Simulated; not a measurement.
# ReTi, HSE06: a self-consistent calculation at fixed positions

Program: an electronic-structure code (development build), plane waves with its own PAW datasets. The cell matches entry 1523516 of the Crystallography Open Database, at 1.009 times its volume per atom.

## Input

Lengths are in Å, energies in eV and positions fractional. Keys for the starting density, mixing and convergence are left out.

```yaml
crystal:
  lattice:
    - [3.12772, 0.0, 0.0]
    - [0.0, 3.12772, 0.0]
    - [0.0, 0.0, 3.12772]
  atoms:
    - { symbol: Re, position: [0.0, 0.0, 0.0] }
    - { symbol: Ti, position: [0.5, 0.5, 0.5] }
kpoints:
  mp_grid: { grid: [4, 4, 4], shift: [0, 0, 0] }
magnetization:
  spin_polarized: false
scf:
  occupations: { method: gaussian, width: 0.0166 }
hamiltonian:
  pseudopotentials: { kind: paw }
  xc: hse06
basis:
  ecutwfc: 420
```

## Result

The hybrid ran on the mesh above. Its free energy and density were then corrected to a 6×6×6 mesh, by adding the change that a PBE run showed between the two meshes.

- Free energy: -13368.9775 eV per cell, -6684.4888 eV per atom (its zero depends on the PAW datasets)
- Valence electrons: 27
- k-points at the start of the run: 10
- Spin: not polarised

Electrons near each atom are the smooth valence density's integral over a sphere (radii in Å: Re 1.40, Ti 1.40). The spheres may overlap, only waves up to 11 Å⁻¹ are summed, and the values aren't ionic charges.

| Atom | Electrons |
|---|---|
| Re 1 | 13.74 |
| Ti 2 | 11.26 |

Long-wave Fourier components of the smooth valence density, as its integral over the cell times exp(-iG·r), in electrons:

| h k l | d, Å | Re | Im |
|---|---|---|---|
| 0 0 1 | 3.128 | 1.08 | 0.00 |
| 0 1 0 | 3.128 | 1.08 | 0.00 |
| 1 0 0 | 3.128 | 1.08 | 0.00 |
| 0 1 1 | 2.212 | 10.7 | 0.00 |
| 0 1 -1 | 2.212 | 10.7 | 0.00 |
| 1 0 1 | 2.212 | 10.7 | 0.00 |
| 1 0 -1 | 2.212 | 10.7 | 0.00 |
| 1 1 0 | 2.212 | 10.7 | 0.00 |
| 1 -1 0 | 2.212 | 10.7 | 0.00 |
| 1 1 1 | 1.806 | -0.51 | 0.00 |
| 1 1 -1 | 1.806 | -0.51 | 0.00 |
| 1 -1 1 | 1.806 | -0.51 | 0.00 |
| 1 -1 -1 | 1.806 | -0.51 | 0.00 |
| 0 0 2 | 1.564 | 5.71 | 0.00 |

This state isn't known to be the ground state.
